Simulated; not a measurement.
# Bi2O4BrTb, PBE: a self-consistent calculation at fixed positions

Program: an electronic-structure code (development build), plane waves with its own PAW datasets. The cell is a known structure type with other elements put in, then strained and with its atoms displaced. It was generated, and needn't be a real material.

## Input

Lengths are in Å, energies in eV and positions fractional. Keys for the starting density, mixing and convergence are left out.

```yaml
crystal:
  lattice:
    - [3.762606, 0.006992, 0.039007]
    - [0.006992, 3.766396, 0.025695]
    - [0.09239, 0.060859, 8.957737]
  atoms:
    - { symbol: Bi, position: [0.497871, 0.495155, 0.727669] }
    - { symbol: Bi, position: [0.504233, 0.501506, 0.271937] }
    - { symbol: O, position: [0.50315, 0.996362, 0.854256] }
    - { symbol: O, position: [0.998786, 0.498943, 0.851099] }
    - { symbol: O, position: [0.498283, 0.007388, 0.151691] }
    - { symbol: O, position: [0.995239, 0.50659, 0.156521] }
    - { symbol: Br, position: [0.005368, 0.00367, 0.497389] }
    - { symbol: Tb, position: [0.995458, 0.005976, 0.999528] }
kpoints:
  mp_grid: { grid: [5, 5, 2], shift: [0.0, 0.5, 0.5] }
magnetization:
  spin_polarized: false
scf:
  occupations: { method: fermi_dirac }
  lower_state_search: "off"
hamiltonian:
  pseudopotentials: { kind: paw }
  xc: pbe
basis:
  ecutwfc: 420
```

## Result

- Free energy: -39788.8574 eV per cell, -4973.6072 eV per atom (its zero depends on the PAW datasets)
- Energy extrapolated to zero smearing: -39788.5283 eV per cell
- Valence electrons: 80
- k-points at the start of the run: 25
- Spin: not polarised

Electrons near each atom are the smooth valence density's integral over a sphere (radii in Å: Bi 1.40, O 0.95, Br 1.40, Tb 1.40). The spheres may overlap, only waves up to 11 Å⁻¹ are summed, and the values aren't ionic charges.

| Atom | Electrons |
|---|---|
| Bi 1 | 12.85 |
| Bi 2 | 12.93 |
| O 3 | 5.75 |
| O 4 | 5.75 |
| O 5 | 5.76 |
| O 6 | 5.77 |
| Br 7 | 6.11 |
| Tb 8 | 17.09 |

Long-wave Fourier components of the smooth valence density, as its integral over the cell times exp(-iG·r), in electrons:

| h k l | d, Å | Re | Im |
|---|---|---|---|
| 0 0 1 | 8.956 | 21.2 | -0.36 |
| 0 0 2 | 4.478 | -7.94 | 0.49 |
| 0 1 0 | 3.766 | -1.55 | -0.74 |
| 1 0 0 | 3.762 | -1.54 | 0.61 |
| 1 0 1 | 3.494 | 12.0 | 0.57 |
| 0 1 1 | 3.489 | 12.4 | -0.33 |
| 0 1 -1 | 3.455 | 11.8 | -0.37 |
| 1 0 -1 | 3.443 | 11.4 | 0.64 |
| 0 0 3 | 2.985 | -2.04 | 1.10 |
| 1 0 2 | 2.910 | 28.2 | 0.30 |
| 0 1 2 | 2.902 | 28.9 | -0.24 |
| 0 1 -2 | 2.863 | 28.8 | -0.48 |
| 1 0 -2 | 2.852 | 27.8 | -0.15 |
| 1 1 0 | 2.666 | 9.84 | -0.04 |

This state isn't known to be the ground state.
